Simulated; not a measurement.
# Hf4Ga4Pd4, PBE: a self-consistent calculation at fixed positions

Program: an electronic-structure code (development build), plane waves with its own PAW datasets. The cell is a known structure type with other elements put in, then strained and with its atoms displaced. It was generated, and needn't be a real material.

## Input

Lengths are in Å, energies in eV and positions fractional. Keys for the starting density, mixing and convergence are left out.

```yaml
crystal:
  lattice:
    - [6.675613, -0.110734, 0.104041]
    - [-0.065294, 3.832038, 0.02711]
    - [0.119798, 0.05294, 7.813523]
  atoms:
    - { symbol: Hf, position: [0.005197, 0.198453, 0.206254] }
    - { symbol: Hf, position: [0.427594, 0.773988, 0.670176] }
    - { symbol: Hf, position: [0.509974, 0.237226, 0.316396] }
    - { symbol: Hf, position: [0.994461, 0.734158, 0.801165] }
    - { symbol: Ga, position: [0.745494, 0.264392, 0.634127] }
    - { symbol: Ga, position: [0.710984, 0.751074, 0.108845] }
    - { symbol: Ga, position: [0.267949, 0.270425, 0.877995] }
    - { symbol: Ga, position: [0.256128, 0.737954, 0.387713] }
    - { symbol: Pd, position: [0.154339, 0.239912, 0.58347] }
    - { symbol: Pd, position: [0.362878, 0.722156, 0.074407] }
    - { symbol: Pd, position: [0.631391, 0.263422, 0.960556] }
    - { symbol: Pd, position: [0.866298, 0.766447, 0.444104] }
kpoints:
  mp_grid: { grid: [3, 5, 3], shift: [0.0, 0.5, 0.0] }
magnetization:
  spin_polarized: false
scf:
  occupations: { method: fermi_dirac }
  lower_state_search: "off"
hamiltonian:
  pseudopotentials: { kind: paw }
  xc: pbe
basis:
  ecutwfc: 420
```

## Result

- Free energy: -105914.5110 eV per cell, -8826.2092 eV per atom (its zero depends on the PAW datasets)
- Energy extrapolated to zero smearing: -105914.3705 eV per cell
- Valence electrons: 228
- k-points at the start of the run: 23
- Spin: not polarised

Electrons near each atom are the smooth valence density's integral over a sphere (radii in Å: Hf 1.40, Ga 1.40, Pd 1.40). The spheres may overlap, only waves up to 11 Å⁻¹ are summed, and the values aren't ionic charges.

| Atom | Electrons |
|---|---|
| Hf 1 | 23.87 |
| Hf 2 | 24.10 |
| Hf 3 | 24.04 |
| Hf 4 | 23.99 |
| Ga 5 | 12.38 |
| Ga 6 | 12.82 |
| Ga 7 | 12.69 |
| Ga 8 | 12.77 |
| Pd 9 | 17.71 |
| Pd 10 | 17.62 |
| Pd 11 | 17.64 |
| Pd 12 | 17.50 |

Long-wave Fourier components of the smooth valence density, as its integral over the cell times exp(-iG·r), in electrons:

| h k l | d, Å | Re | Im |
|---|---|---|---|
| 0 0 1 | 7.810 | -5.43 | -0.10 |
| 1 0 0 | 6.670 | -4.24 | -10.9 |
| 1 0 1 | 5.152 | 2.63 | 12.6 |
| 1 0 -1 | 4.996 | -16.5 | 0.28 |
| 0 0 2 | 3.905 | -16.8 | -7.91 |
| 0 1 0 | 3.830 | 4.77 | 0.75 |
| 0 1 1 | 3.459 | -28.1 | -9.60 |
| 0 1 -1 | 3.419 | 16.6 | 4.17 |
| 1 0 2 | 3.417 | -10.2 | 11.8 |
| 1 -1 0 | 3.371 | -3.66 | -2.23 |
| 2 0 0 | 3.335 | 20.7 | 11.0 |
| 1 0 -2 | 3.325 | -14.5 | 2.28 |
| 1 1 0 | 3.274 | 10.9 | 4.11 |
| 2 0 1 | 3.102 | -1.22 | -20.4 |

This state isn't known to be the ground state.
